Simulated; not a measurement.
# Sr2Br2Bi2, a composed functional: a self-consistent calculation at fixed positions

Program: an electronic-structure code (development build), plane waves with its own PAW datasets. The cell is a known structure type with other elements put in, then strained and with its atoms displaced. It was generated, and needn't be a real material.

## Input

Lengths are in Å, energies in eV and positions fractional. Keys for the starting density, mixing and convergence are left out.

```yaml
crystal:
  lattice:
    - [5.106506, -0.027305, 0.034905]
    - [-2.5769, 4.414109, -0.011623]
    - [0.060704, 0.011707, 8.819045]
  atoms:
    - { symbol: Sr, position: [0.988681, 0.020539, 0.015707] }
    - { symbol: Sr, position: [0.026554, 0.050624, 0.496744] }
    - { symbol: Br, position: [0.241035, 0.605036, 0.226406] }
    - { symbol: Br, position: [0.680673, 0.291542, 0.715672] }
    - { symbol: Bi, position: [0.307132, 0.728671, 0.695561] }
    - { symbol: Bi, position: [0.672871, 0.317861, 0.273172] }
kpoints:
  mp_grid: { grid: [4, 4, 2], shift: [0.0, 0.5, 0.0] }
magnetization:
  spin_polarized: false
scf:
  occupations: { method: methfessel_paxton, width: 0.0594 }
  lower_state_search: "off"
hamiltonian:
  pseudopotentials: { kind: paw }
  xc: { exchange: { rpw86: 0.72, pbe: 0.28 }, correlation: pbe }
basis:
  ecutwfc: 420
```

## Result

- Free energy: -37676.9642 eV per cell, -6279.4940 eV per atom (its zero depends on the PAW datasets)
- Energy extrapolated to zero smearing: -37676.9643 eV per cell
- Valence electrons: 64
- k-points at the start of the run: 16
- Spin: not polarised

Electrons near each atom are the smooth valence density's integral over a sphere (radii in Å: Sr 1.40, Br 1.40, Bi 1.40). The spheres may overlap, only waves up to 11 Å⁻¹ are summed, and the values aren't ionic charges.

| Atom | Electrons |
|---|---|
| Sr 1 | 7.94 |
| Sr 2 | 8.04 |
| Br 3 | 6.18 |
| Br 4 | 6.22 |
| Bi 5 | 13.02 |
| Bi 6 | 12.99 |

Long-wave Fourier components of the smooth valence density, as its integral over the cell times exp(-iG·r), in electrons:

| h k l | d, Å | Re | Im |
|---|---|---|---|
| 0 0 1 | 8.818 | -7.14 | -1.75 |
| 1 -1 0 | 4.437 | -10.1 | -0.67 |
| 0 0 2 | 4.409 | -14.5 | -8.09 |
| 0 1 0 | 4.400 | 1.75 | -3.54 |
| 1 0 0 | 4.396 | 2.18 | -1.56 |
| 1 -1 1 | 3.981 | -2.42 | -2.54 |
| 1 0 1 | 3.955 | 12.4 | 0.57 |
| 1 -1 -1 | 3.947 | 10.5 | 4.25 |
| 0 1 1 | 3.942 | -11.3 | 4.59 |
| 0 1 -1 | 3.933 | 13.3 | -4.06 |
| 1 0 -1 | 3.914 | -7.89 | 3.11 |
| 1 -1 2 | 3.144 | 28.2 | 8.43 |
| 1 0 2 | 3.134 | 9.75 | -0.70 |
| 0 1 2 | 3.119 | 22.8 | -0.44 |

This state isn't known to be the ground state.
